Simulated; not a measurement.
# MoCs2Br6, PBEsol +U with spin-orbit coupling: a self-consistent calculation at fixed positions

Program: an electronic-structure code (development build), plane waves with its own PAW datasets. The cell is a known structure type with other elements put in, at an estimated volume. It was generated, and needn't be a real material.

## Input

Lengths are in Å, energies in eV and positions fractional. Keys for the starting density, mixing and convergence are left out.

```yaml
crystal:
  lattice:
    - [0.0, 5.65359481, 5.65359481]
    - [5.65359481, 0.0, 5.65359481]
    - [5.65359481, 5.65359481, 0.0]
  atoms:
    - { symbol: Mo, position: [0.0, 0.0, 0.0] }
    - { symbol: Cs, position: [0.25, 0.25, 0.25] }
    - { symbol: Cs, position: [0.75, 0.75, 0.75] }
    - { symbol: Br, position: [0.774728319, 0.225271681, 0.225271681] }
    - { symbol: Br, position: [0.225271681, 0.774728319, 0.774728319] }
    - { symbol: Br, position: [0.225271681, 0.774728319, 0.225271681] }
    - { symbol: Br, position: [0.774728319, 0.225271681, 0.774728319] }
    - { symbol: Br, position: [0.225271681, 0.225271681, 0.774728319] }
    - { symbol: Br, position: [0.774728319, 0.774728319, 0.225271681] }
kpoints:
  mp_grid: { grid: [3, 3, 3], shift: [0.0, 0.0, 0.0] }
magnetization:
  noncollinear: true
  spin_orbit: true
scf:
  occupations: { method: fermi_dirac, width: 0.0577 }
hamiltonian:
  pseudopotentials: { kind: paw_fr }
  xc: pbesol
  hubbard:
    projectors: all-electron-ortho-atomic
    sites: [{ species: Mo, l: d, u_eff: 1.19 }]
basis:
  ecutwfc: 420
```

## Result

- Free energy: -32508.0064 eV per cell, -3612.0007 eV per atom (its zero depends on the PAW datasets)
- Energy extrapolated to zero smearing: -32507.9989 eV per cell
- Valence electrons: 74
- k-points at the start of the run: 14 (the crystal's symmetry wasn't imposed)
- Spin: spinor wavefunctions, with every site's spin moment under 0.01 μB

Electrons near each atom are the smooth valence density's integral over a sphere (radii in Å: Mo 1.40, Cs 1.40, Br 1.40). The spheres may overlap, only waves up to 11 Å⁻¹ are summed, and the values aren't ionic charges.

| Atom | Electrons |
|---|---|
| Mo 1 | 12.43 |
| Cs 2 | 6.66 |
| Cs 3 | 6.66 |
| Br 4 | 6.08 |
| Br 5 | 6.08 |
| Br 6 | 6.08 |
| Br 7 | 6.08 |
| Br 8 | 6.08 |
| Br 9 | 6.08 |

Eigenvalues of the Hubbard occupation matrices (spin and orbital together):

- Mo 1 4d: 0.27 0.27 0.28 0.28 0.43 0.43 0.44 0.44 0.97 0.97

Long-wave Fourier components of the smooth valence density, as its integral over the cell times exp(-iG·r), in electrons:

| h k l | d, Å | Re | Im |
|---|---|---|---|
| 0 1 0 | 6.528 | 17.4 | 0.00 |
| 1 0 0 | 6.528 | 17.4 | 0.00 |
| 0 0 1 | 6.528 | 17.4 | 0.00 |
| 1 1 1 | 6.528 | 17.4 | 0.00 |
| 0 1 1 | 5.654 | 10.4 | 0.00 |
| 1 0 1 | 5.654 | 10.4 | 0.00 |
| 1 1 0 | 5.654 | 10.4 | 0.00 |
| 0 1 -1 | 3.998 | 11.1 | 0.00 |
| 1 0 -1 | 3.998 | 11.1 | 0.00 |
| 1 1 2 | 3.998 | 11.1 | 0.00 |
| 1 2 1 | 3.998 | 11.1 | 0.00 |
| 1 -1 0 | 3.998 | 11.1 | 0.00 |
| 2 1 1 | 3.998 | 11.1 | 0.00 |
| 0 2 1 | 3.409 | 7.48 | 0.00 |

A later search on this cell and these settings reached a state 64 meV per atom lower, so the state above isn't the ground state.
